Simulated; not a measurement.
# O6LaLi2W, r2SCAN: a self-consistent calculation at fixed positions

Program: an electronic-structure code (development build), plane waves with its own PAW datasets. The cell is disordered. It was generated, and needn't be a real material.

## Input

Lengths are in Å, energies in eV and positions fractional. Keys for the starting density, mixing and convergence are left out.

```yaml
crystal:
  lattice:
    - [5.429044, -0.87575, 1.150689]
    - [-0.018437, 4.981624, -0.621987]
    - [0.562299, 0.396152, 4.277182]
  atoms:
    - { symbol: O, position: [0.973885, 0.170571, 0.769722] }
    - { symbol: O, position: [0.886379, 0.406107, 0.033786] }
    - { symbol: O, position: [0.759952, 0.499338, 0.763748] }
    - { symbol: O, position: [0.682088, 0.147505, 0.249931] }
    - { symbol: La, position: [0.538036, 0.902152, 0.800344] }
    - { symbol: Li, position: [0.068476, 0.436415, 0.385458] }
    - { symbol: Li, position: [0.527265, 0.486752, 0.265771] }
    - { symbol: W, position: [0.952345, 0.851202, 0.135559] }
    - { symbol: O, position: [0.211265, 0.452983, 0.889416] }
    - { symbol: O, position: [0.160058, 0.99246, 0.50507] }
kpoints:
  mp_grid: { grid: [4, 4, 5], shift: [0.5, 0.0, 0.5] }
magnetization:
  spin_polarized: false
scf:
  occupations: { method: fermi_dirac }
  lower_state_search: "off"
hamiltonian:
  pseudopotentials: { kind: paw }
  xc: r2scan
basis:
  ecutwfc: 500
```

## Result

- Free energy: -20469.7252 eV per cell, -2046.9725 eV per atom (its zero depends on the PAW datasets)
- Energy extrapolated to zero smearing: -20469.6519 eV per cell
- Valence electrons: 67
- k-points at the start of the run: 40
- Spin: not polarised

Electrons near each atom are the smooth valence density's integral over a sphere (radii in Å: O 0.95, La 1.40, Li 1.40, W 1.40). The spheres may overlap, only waves up to 11 Å⁻¹ are summed, and the values aren't ionic charges.

| Atom | Electrons |
|---|---|
| O 1 | 5.65 |
| O 2 | 5.65 |
| O 3 | 5.57 |
| O 4 | 5.66 |
| La 5 | 8.26 |
| Li 6 | 3.32 |
| Li 7 | 3.06 |
| W 8 | 12.22 |
| O 9 | 5.55 |
| O 10 | 5.53 |

Long-wave Fourier components of the smooth valence density, as its integral over the cell times exp(-iG·r), in electrons:

| h k l | d, Å | Re | Im |
|---|---|---|---|
| 1 0 0 | 5.245 | 14.6 | 9.42 |
| 0 1 0 | 4.933 | 4.02 | -1.54 |
| 0 0 1 | 4.112 | 11.0 | 2.47 |
| 1 -1 0 | 3.974 | -1.38 | 0.69 |
| 1 0 1 | 3.879 | 8.53 | 2.97 |
| 1 1 0 | 3.305 | 2.01 | -2.49 |
| 1 -1 1 | 3.226 | -10.1 | 2.46 |
| 0 1 1 | 3.202 | -3.68 | -2.77 |
| 0 1 -1 | 3.117 | -8.22 | 5.56 |
| 1 1 1 | 2.899 | 11.3 | -0.66 |
| 1 0 -1 | 2.834 | 1.16 | 6.69 |
| 2 0 0 | 2.623 | 2.55 | -3.02 |
| 2 0 1 | 2.613 | 2.53 | 5.26 |
| 1 -1 -1 | 2.593 | 4.11 | 4.28 |

This state isn't known to be the ground state.
